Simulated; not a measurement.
# Te2, PBE: a self-consistent calculation at fixed positions

Program: an electronic-structure code (development build), plane waves with its own PAW datasets. The system is an isolated atom, molecule or cluster in a periodic box.

## Input

Lengths are in Å, energies in eV and positions fractional. Keys for the starting density, mixing and convergence are left out.

```yaml
crystal:
  lattice:
    - [9.529737, 0.0, 0.0]
    - [0.0, 10.371153, 0.0]
    - [0.0, 0.0, 9.418494]
  atoms:
    - { symbol: Te, position: [0.424888, 0.19171, 0.34824] }
    - { symbol: Te, position: [0.318387, 0.955163, 0.377064] }
kpoints:
  mp_grid: { grid: [1, 1, 1], shift: [0.0, 0.0, 0.0] }
magnetization:
  spin_polarized: false
scf:
  occupations: { method: fermi_dirac }
  lower_state_search: "off"
hamiltonian:
  pseudopotentials: { kind: paw }
  xc: pbe
basis:
  ecutwfc: 420
```

## Result

- Free energy: -13958.2702 eV per cell, -6979.1351 eV per atom (its zero depends on the PAW datasets)
- Energy extrapolated to zero smearing: -13958.1316 eV per cell
- Valence electrons: 32
- k-points at the start of the run: 1
- Spin: not polarised

Electrons near each atom are the smooth valence density's integral over a sphere (radii in Å: Te 1.40). The spheres may overlap, only waves up to 11 Å⁻¹ are summed, and the values aren't ionic charges.

| Atom | Electrons |
|---|---|
| Te 1 | 13.95 |
| Te 2 | 13.95 |

Long-wave Fourier components of the smooth valence density, as its integral over the cell times exp(-iG·r), in electrons:

| h k l | d, Å | Re | Im |
|---|---|---|---|
| 0 1 0 | 10.371 | 20.0 | -9.96 |
| 1 0 0 | 9.530 | -19.6 | -20.4 |
| 0 0 1 | 9.418 | -19.3 | -22.6 |
| 1 1 0 | 7.017 | -12.8 | -4.60 |
| 1 -1 0 | 7.017 | -7.77 | -24.9 |
| 0 1 1 | 6.972 | -20.8 | -8.83 |
| 0 1 -1 | 6.972 | -4.67 | 18.6 |
| 1 0 1 | 6.699 | -2.68 | 27.1 |
| 1 0 -1 | 6.699 | 25.6 | -1.44 |
| 1 1 1 | 5.627 | 5.26 | 13.9 |
| 1 1 -1 | 5.627 | 9.20 | -5.25 |
| 1 -1 1 | 5.627 | -12.5 | 19.9 |
| 1 -1 -1 | 5.627 | 23.3 | 9.99 |
| 0 2 0 | 5.186 | 1.39 | -1.84 |

This state isn't known to be the ground state.
